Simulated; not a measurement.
# Ho2Cu2As4, PBE +U: a self-consistent calculation at fixed positions

Program: an electronic-structure code (development build), plane waves with its own PAW datasets. The cell matches entry 1536168 of the Crystallography Open Database, at 0.969 times its volume per atom.

## Input

Lengths are in Å, energies in eV and positions fractional. Keys for the starting density, mixing and convergence are left out.

```yaml
crystal:
  lattice:
    - [3.82745507, 0.0, 0.0]
    - [0.0, 3.82745507, 0.0]
    - [0.0, 0.0, 9.70123307]
  atoms:
    - { symbol: Ho, position: [0.25, 0.25, 0.23713], spin: 4.0 }
    - { symbol: Ho, position: [0.75, 0.75, 0.76287], spin: 4.0 }
    - { symbol: Cu, position: [0.75, 0.25, 0.5], spin: 1.0 }
    - { symbol: Cu, position: [0.25, 0.75, 0.5], spin: 1.0 }
    - { symbol: As, position: [0.75, 0.25, 0.0], spin: 0.0 }
    - { symbol: As, position: [0.25, 0.75, 0.0], spin: 0.0 }
    - { symbol: As, position: [0.75, 0.75, 0.33768], spin: 0.0 }
    - { symbol: As, position: [0.25, 0.25, 0.66232], spin: 0.0 }
kpoints:
  mp_grid: { grid: [5, 5, 2], shift: [0.0, 0.0, 0.5] }
magnetization:
  spin_polarized: true
scf:
  occupations: { method: fermi_dirac }
hamiltonian:
  pseudopotentials: { kind: paw }
  xc: pbe
  hubbard:
    projectors: all-electron-ortho-atomic
    sites:
      - { species: Cu, l: d, u: 7.28, j: 0.43 }
      - { species: Ho, l: f, u: 3.04, j: 0.45 }
basis:
  ecutwfc: 420
```

## Result

- Free energy: -55318.4893 eV per cell, -6914.8112 eV per atom (its zero depends on the PAW datasets)
- Energy extrapolated to zero smearing: -55318.4498 eV per cell
- Valence electrons: 140
- k-points at the start of the run: 25 (the crystal's symmetry wasn't imposed)
- Spin: collinear
- Total spin moment of the cell: about 7.9 μB

Electrons near each atom are the smooth valence density's integral over a sphere (radii in Å: Ho 1.40, Cu 1.40, As 1.40). The spheres may overlap, only waves up to 11 Å⁻¹ are summed, and the values aren't ionic charges. The spin moments are the program's own, from other spheres that don't overlap.

| Atom | Electrons | Spin moment, μB |
|---|---|---|
| Ho 1 | 18.91 | 3.94 |
| Ho 2 | 18.91 | 3.94 |
| Cu 3 | 18.86 | 0.00 |
| Cu 4 | 18.86 | 0.00 |
| As 5 | 14.14 | -0.02 |
| As 6 | 14.14 | -0.02 |
| As 7 | 14.37 | -0.01 |
| As 8 | 14.37 | -0.01 |

Long-wave Fourier components of the smooth valence density, as its integral over the cell times exp(-iG·r), in electrons:

| h k l | d, Å | Re | Im |
|---|---|---|---|
| 0 0 1 | 9.701 | -20.1 | 0.00 |
| 0 0 2 | 4.851 | 13.9 | 0.00 |
| 0 1 1 | 3.560 | -10.7 | 0.00 |
| 0 1 -1 | 3.560 | 10.7 | 0.00 |
| 1 0 1 | 3.560 | -10.7 | 0.00 |
| 1 0 -1 | 3.560 | 10.7 | 0.00 |
| 0 0 3 | 3.234 | 5.00 | 0.00 |
| 0 1 2 | 3.005 | -22.3 | 0.00 |
| 0 1 -2 | 3.005 | 22.3 | 0.00 |
| 1 0 2 | 3.005 | -22.3 | 0.00 |
| 1 0 -2 | 3.005 | 22.3 | 0.00 |
| 1 1 0 | 2.706 | 3.05 | 0.01 |
| 1 -1 0 | 2.706 | -3.05 | 0.00 |
| 1 1 1 | 2.607 | -1.49 | 0.00 |

This state isn't known to be the ground state. An open f shell has many self-consistent states, and a run often ends in a higher one.
